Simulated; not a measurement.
# AgPr, PBE: a self-consistent calculation at fixed positions

Program: an electronic-structure code (development build), plane waves with its own PAW datasets. The cell is a known structure type with other elements put in, at an estimated volume. It was generated, and needn't be a real material.

## Input

Lengths are in Å, energies in eV and positions fractional. Keys for the starting density, mixing and convergence are left out.

```yaml
crystal:
  lattice:
    - [3.66604, 0.0, 0.0]
    - [0.0, 3.66604, 0.0]
    - [0.0, 0.0, 3.66604]
  atoms:
    - { symbol: Ag, position: [0.0, 0.0, 0.0] }
    - { symbol: Pr, position: [0.5, 0.5, 0.5] }
kpoints:
  mp_grid: { grid: [5, 5, 5], shift: [0.5, 0.5, 0.5] }
magnetization:
  spin_polarized: false
scf:
  occupations: { method: cold, width: 0.1627 }
  lower_state_search: "off"
hamiltonian:
  pseudopotentials: { kind: paw }
  xc: pbe
basis:
  ecutwfc: 420
```

## Result

- Free energy: -14524.6804 eV per cell, -7262.3402 eV per atom (its zero depends on the PAW datasets)
- Energy extrapolated to zero smearing: -14524.6453 eV per cell
- Valence electrons: 32
- k-points at the start of the run: 10
- Spin: not polarised

Electrons near each atom are the smooth valence density's integral over a sphere (radii in Å: Ag 1.40, Pr 1.40). The spheres may overlap, only waves up to 11 Å⁻¹ are summed, and the values aren't ionic charges.

| Atom | Electrons |
|---|---|
| Ag 1 | 18.15 |
| Pr 2 | 10.43 |

Long-wave Fourier components of the smooth valence density, as its integral over the cell times exp(-iG·r), in electrons:

| h k l | d, Å | Re | Im |
|---|---|---|---|
| 0 0 1 | 3.666 | 7.22 | 0.00 |
| 0 1 0 | 3.666 | 7.22 | 0.00 |
| 1 0 0 | 3.666 | 7.22 | 0.00 |
| 0 1 1 | 2.592 | 15.6 | 0.00 |
| 0 1 -1 | 2.592 | 15.6 | 0.00 |
| 1 0 1 | 2.592 | 15.6 | 0.00 |
| 1 0 -1 | 2.592 | 15.6 | 0.00 |
| 1 1 0 | 2.592 | 15.6 | 0.00 |
| 1 -1 0 | 2.592 | 15.6 | 0.00 |
| 1 1 1 | 2.117 | 5.94 | 0.00 |
| 1 1 -1 | 2.117 | 5.94 | 0.00 |
| 1 -1 1 | 2.117 | 5.94 | 0.00 |
| 1 -1 -1 | 2.117 | 5.94 | 0.00 |
| 0 0 2 | 1.833 | 9.07 | 0.00 |

This state isn't known to be the ground state.
